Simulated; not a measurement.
# Sb2K4Be, PBE: a self-consistent calculation at fixed positions

Program: an electronic-structure code (development build), plane waves with its own PAW datasets. The cell is a known structure type with other elements put in, at an estimated volume. It was generated, and needn't be a real material.

## Input

Lengths are in Å, energies in eV and positions fractional. Keys for the starting density, mixing and convergence are left out.

```yaml
crystal:
  lattice:
    - [5.746611, 0.0, 0.0]
    - [-2.873306, 4.976711, 0.0]
    - [0.0, -3.317804, 8.615114]
  atoms:
    - { symbol: Sb, position: [0.07885, 0.1577, 0.23655] }
    - { symbol: Sb, position: [0.92115, 0.8423, 0.76345] }
    - { symbol: K, position: [0.37662, 0.75324, 0.12986] }
    - { symbol: K, position: [0.62338, 0.24676, 0.87014] }
    - { symbol: K, position: [0.20862, 0.41724, 0.62586] }
    - { symbol: K, position: [0.79138, 0.58276, 0.37414] }
    - { symbol: Be, position: [0.0, 0.0, 0.0] }
kpoints:
  mp_grid: { grid: [4, 4, 2], shift: [0.0, 0.5, 0.5] }
magnetization:
  spin_polarized: false
scf:
  occupations: { method: fermi_dirac, width: 0.0194 }
  lower_state_search: "off"
hamiltonian:
  pseudopotentials: { kind: paw }
  xc: pbe
basis:
  ecutwfc: 420
```

## Result

- Free energy: -19214.4496 eV per cell, -2744.9214 eV per atom (its zero depends on the PAW datasets)
- Energy extrapolated to zero smearing: -19214.4496 eV per cell
- Valence electrons: 68
- k-points at the start of the run: 10
- Spin: not polarised

Electrons near each atom are the smooth valence density's integral over a sphere (radii in Å: Sb 1.40, K 1.40, Be 1.31). The spheres may overlap, only waves up to 11 Å⁻¹ are summed, and the values aren't ionic charges.

| Atom | Electrons |
|---|---|
| Sb 1 | 13.37 |
| Sb 2 | 13.37 |
| K 3 | 7.85 |
| K 4 | 7.85 |
| K 5 | 7.85 |
| K 6 | 7.85 |
| Be 7 | 2.46 |

Long-wave Fourier components of the smooth valence density, as its integral over the cell times exp(-iG·r), in electrons:

| h k l | d, Å | Re | Im |
|---|---|---|---|
| 0 0 1 | 8.615 | 3.83 | 0.00 |
| 1 0 0 | 4.887 | 16.6 | 0.00 |
| 1 -1 0 | 4.887 | 16.6 | 0.00 |
| 0 1 -1 | 4.887 | 16.6 | 0.00 |
| 1 -1 1 | 4.644 | 2.89 | 0.00 |
| 0 1 0 | 4.644 | 2.89 | 0.00 |
| 1 0 -1 | 4.644 | 2.89 | 0.00 |
| 0 0 2 | 4.308 | -22.6 | 0.00 |
| 0 1 -2 | 3.943 | -13.9 | 0.00 |
| 1 0 1 | 3.943 | -13.9 | 0.00 |
| 1 -1 -1 | 3.943 | -13.9 | 0.00 |
| 1 -1 2 | 3.585 | 4.54 | 0.00 |
| 1 0 -2 | 3.585 | 4.54 | 0.00 |
| 0 1 1 | 3.585 | 4.54 | 0.00 |

This state isn't known to be the ground state.
